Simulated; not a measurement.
# Cr2Rh6, r2SCAN: a self-consistent calculation at fixed positions

Program: an electronic-structure code (development build), plane waves with its own PAW datasets. The cell is a known structure type with other elements put in, at an estimated volume. It was generated, and needn't be a real material.

## Input

Lengths are in Å, energies in eV and positions fractional. Keys for the starting density, mixing and convergence are left out.

```yaml
crystal:
  lattice:
    - [5.318241, 0.0, 0.0]
    - [-2.659121, 4.605736, 0.0]
    - [0.0, 0.0, 4.2425]
  atoms:
    - { symbol: Cr, position: [0.3333, 0.6667, 0.25] }
    - { symbol: Cr, position: [0.6666, 0.3333, 0.75] }
    - { symbol: Rh, position: [0.833, 0.666, 0.25] }
    - { symbol: Rh, position: [0.167, 0.833, 0.75] }
    - { symbol: Rh, position: [0.334, 0.167, 0.25] }
    - { symbol: Rh, position: [0.167, 0.334, 0.75] }
    - { symbol: Rh, position: [0.833, 0.167, 0.25] }
    - { symbol: Rh, position: [0.666, 0.833, 0.75] }
kpoints:
  mp_grid: { grid: [4, 4, 4], shift: [0.0, 0.0, 0.5] }
magnetization:
  spin_polarized: false
scf:
  occupations: { method: fermi_dirac }
  lower_state_search: "off"
hamiltonian:
  pseudopotentials: { kind: paw }
  xc: r2scan
basis:
  ecutwfc: 500
```

## Result

- Free energy: -45257.5241 eV per cell, -5657.1905 eV per atom (its zero depends on the PAW datasets)
- Energy extrapolated to zero smearing: -45257.4079 eV per cell
- Valence electrons: 130
- k-points at the start of the run: 14
- Spin: not polarised

Electrons near each atom are the smooth valence density's integral over a sphere (radii in Å: Cr 1.40, Rh 1.40). The spheres may overlap, only waves up to 11 Å⁻¹ are summed, and the values aren't ionic charges.

| Atom | Electrons |
|---|---|
| Cr 1 | 13.68 |
| Cr 2 | 13.68 |
| Rh 3 | 16.61 |
| Rh 4 | 16.61 |
| Rh 5 | 16.61 |
| Rh 6 | 16.61 |
| Rh 7 | 16.61 |
| Rh 8 | 16.61 |

Long-wave Fourier components of the smooth valence density, as the integral over the cell of the density times exp(-iG·r), in electrons:

| h k l | d, Å | Re | Im |
|---|---|---|---|
| 0 1 0 | 4.606 | 2.00 | 0.00 |
| 1 -1 0 | 4.606 | 1.99 | 0.00 |
| 1 0 0 | 4.606 | 1.99 | 0.00 |
| 0 1 1 | 3.120 | -2.61 | 0.00 |
| 0 1 -1 | 3.120 | 2.61 | 0.00 |
| 1 0 1 | 3.120 | 2.61 | -0.01 |
| 1 0 -1 | 3.120 | -2.61 | 0.01 |
| 1 -1 1 | 3.120 | -2.61 | 0.01 |
| 1 -1 -1 | 3.120 | 2.61 | -0.01 |
| 1 1 0 | 2.659 | -1.99 | 0.01 |
| 1 -2 0 | 2.659 | -1.99 | 0.01 |
| 2 -1 0 | 2.659 | -1.99 | 0.01 |
| 0 2 0 | 2.303 | -31.8 | 0.00 |
| 2 -2 0 | 2.303 | -31.8 | 0.00 |

This state isn't known to be the ground state. Spin polarisation was switched off, and a magnetic state may lie much lower.
